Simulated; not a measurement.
# Au3Ga3Mg3, PBEsol: a self-consistent calculation at fixed positions

Program: an electronic-structure code (development build), plane waves with its own PAW datasets. The cell is disordered. It was generated, and needn't be a real material.

## Input

Lengths are in Å, energies in eV and positions fractional. Keys for the starting density, mixing and convergence are left out.

```yaml
crystal:
  lattice:
    - [4.308903, -1.014708, 0.280924]
    - [0.813427, 6.155142, -0.237876]
    - [0.376869, 0.4027, 5.960354]
  atoms:
    - { symbol: Au, position: [0.952427, 0.419139, 0.789421] }
    - { symbol: Au, position: [0.315059, 0.199703, 0.063254] }
    - { symbol: Au, position: [0.240342, 0.901132, 0.44748] }
    - { symbol: Ga, position: [0.181557, 0.492734, 0.352769] }
    - { symbol: Ga, position: [0.659161, 0.284704, 0.379396] }
    - { symbol: Ga, position: [0.691598, 0.660519, 0.519882] }
    - { symbol: Mg, position: [0.800843, 0.924456, 0.16086] }
    - { symbol: Mg, position: [0.451123, 0.626748, 0.944779] }
    - { symbol: Mg, position: [0.663656, 0.021396, 0.732189] }
kpoints:
  mp_grid: { grid: [4, 3, 3], shift: [0.0, 0.0, 0.0] }
magnetization:
  spin_polarized: false
scf:
  occupations: { method: fermi_dirac }
  lower_state_search: "off"
hamiltonian:
  pseudopotentials: { kind: paw }
  xc: pbesol
basis:
  ecutwfc: 420
```

## Result

- Free energy: -55987.3700 eV per cell, -6220.8189 eV per atom (its zero depends on the PAW datasets)
- Energy extrapolated to zero smearing: -55987.3240 eV per cell
- Valence electrons: 126
- k-points at the start of the run: 19
- Spin: not polarised

Electrons near each atom are the smooth valence density's integral over a sphere (radii in Å: Au 1.40, Ga 1.40, Mg 1.40). The spheres may overlap, only waves up to 11 Å⁻¹ are summed, and the values aren't ionic charges.

| Atom | Electrons |
|---|---|
| Au 1 | 17.90 |
| Au 2 | 17.96 |
| Au 3 | 17.95 |
| Ga 4 | 12.27 |
| Ga 5 | 12.22 |
| Ga 6 | 12.36 |
| Mg 7 | 9.13 |
| Mg 8 | 9.15 |
| Mg 9 | 9.17 |

Long-wave Fourier components of the smooth valence density, as its integral over the cell times exp(-iG·r), in electrons:

| h k l | d, Å | Re | Im |
|---|---|---|---|
| 0 1 0 | 6.174 | -5.72 | -7.17 |
| 0 0 1 | 5.943 | -11.2 | -7.16 |
| 0 1 1 | 4.389 | -1.13 | -25.7 |
| 1 0 0 | 4.384 | -5.40 | -2.63 |
| 0 1 -1 | 4.182 | 3.00 | -7.43 |
| 1 -1 0 | 3.769 | -7.33 | 0.67 |
| 1 0 1 | 3.736 | -18.3 | -0.72 |
| 1 1 0 | 3.407 | -12.4 | -3.33 |
| 1 0 -1 | 3.352 | 11.8 | -11.7 |
| 1 -1 1 | 3.285 | 6.04 | 0.06 |
| 1 1 1 | 3.114 | 3.19 | -1.27 |
| 1 -1 -1 | 3.090 | 25.1 | 24.4 |
| 0 2 0 | 3.087 | 8.31 | 7.67 |
| 0 0 2 | 2.972 | 9.27 | 16.4 |

This state isn't known to be the ground state.
